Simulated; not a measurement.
# NBiCa3, HSE06: a self-consistent calculation at fixed positions

Program: an electronic-structure code (development build), plane waves with its own PAW datasets. The cell is strained, with displaced atoms. It was generated, and needn't be a real material.

## Input

Lengths are in Å, energies in eV and positions fractional. Keys for the starting density, mixing and convergence are left out.

```yaml
crystal:
  lattice:
    - [4.913844, 0.015982, -0.033493]
    - [0.015982, 4.933437, 0.013947]
    - [-0.033493, 0.013947, 4.897268]
  atoms:
    - { symbol: "N", position: [0.483636, 0.508889, 0.534299] }
    - { symbol: Bi, position: [0.001441, 0.065325, 0.976138] }
    - { symbol: Ca, position: [8.3e-05, 0.52021, 0.483275] }
    - { symbol: Ca, position: [0.464386, 0.996444, 0.509891] }
    - { symbol: Ca, position: [0.517878, 0.503055, 0.990366] }
kpoints:
  mp_grid: { grid: [2, 2, 2], shift: [0, 0, 0] }
magnetization:
  spin_polarized: false
scf:
  occupations: { method: methfessel_paxton, width: 0.0202 }
hamiltonian:
  pseudopotentials: { kind: paw }
  xc: hse06
basis:
  ecutwfc: 420
```

## Result

The hybrid ran on the mesh above. Its free energy and density were then corrected to a 4×4×4 mesh, by adding the change that a PBE run showed between the two meshes.

- Free energy: -18242.0928 eV per cell, -3648.4186 eV per atom (its zero depends on the PAW datasets)
- Valence electrons: 50
- k-points at the start of the run: 8
- Spin: not polarised

Electrons near each atom are the smooth valence density's integral over a sphere (radii in Å: N 1.02, Bi 1.40, Ca 1.40). The spheres may overlap, only waves up to 11 Å⁻¹ are summed, and the values aren't ionic charges.

| Atom | Electrons |
|---|---|
| N 1 | 4.77 |
| Bi 2 | 13.03 |
| Ca 3 | 8.49 |
| Ca 4 | 8.49 |
| Ca 5 | 8.56 |

Long-wave Fourier components of the smooth valence density, as its integral over the cell times exp(-iG·r), in electrons:

| h k l | d, Å | Re | Im |
|---|---|---|---|
| 0 1 0 | 4.933 | -1.54 | -3.15 |
| 1 0 0 | 4.913 | -0.38 | -1.44 |
| 0 0 1 | 4.897 | -0.61 | 2.89 |
| 1 1 0 | 3.493 | 6.46 | -5.14 |
| 1 0 -1 | 3.492 | 6.61 | 3.34 |
| 0 1 1 | 3.485 | 6.58 | -3.63 |
| 1 -1 0 | 3.470 | 6.39 | 1.62 |
| 0 1 -1 | 3.466 | 5.42 | -5.71 |
| 1 0 1 | 3.445 | 6.78 | 1.50 |
| 1 1 -1 | 2.851 | 18.6 | -5.52 |
| 1 -1 -1 | 2.850 | 19.9 | 1.29 |
| 1 1 1 | 2.836 | 19.7 | -0.92 |
| 1 -1 1 | 2.813 | 18.6 | 5.79 |
| 0 2 0 | 2.467 | 20.9 | -5.94 |

This state isn't known to be the ground state.
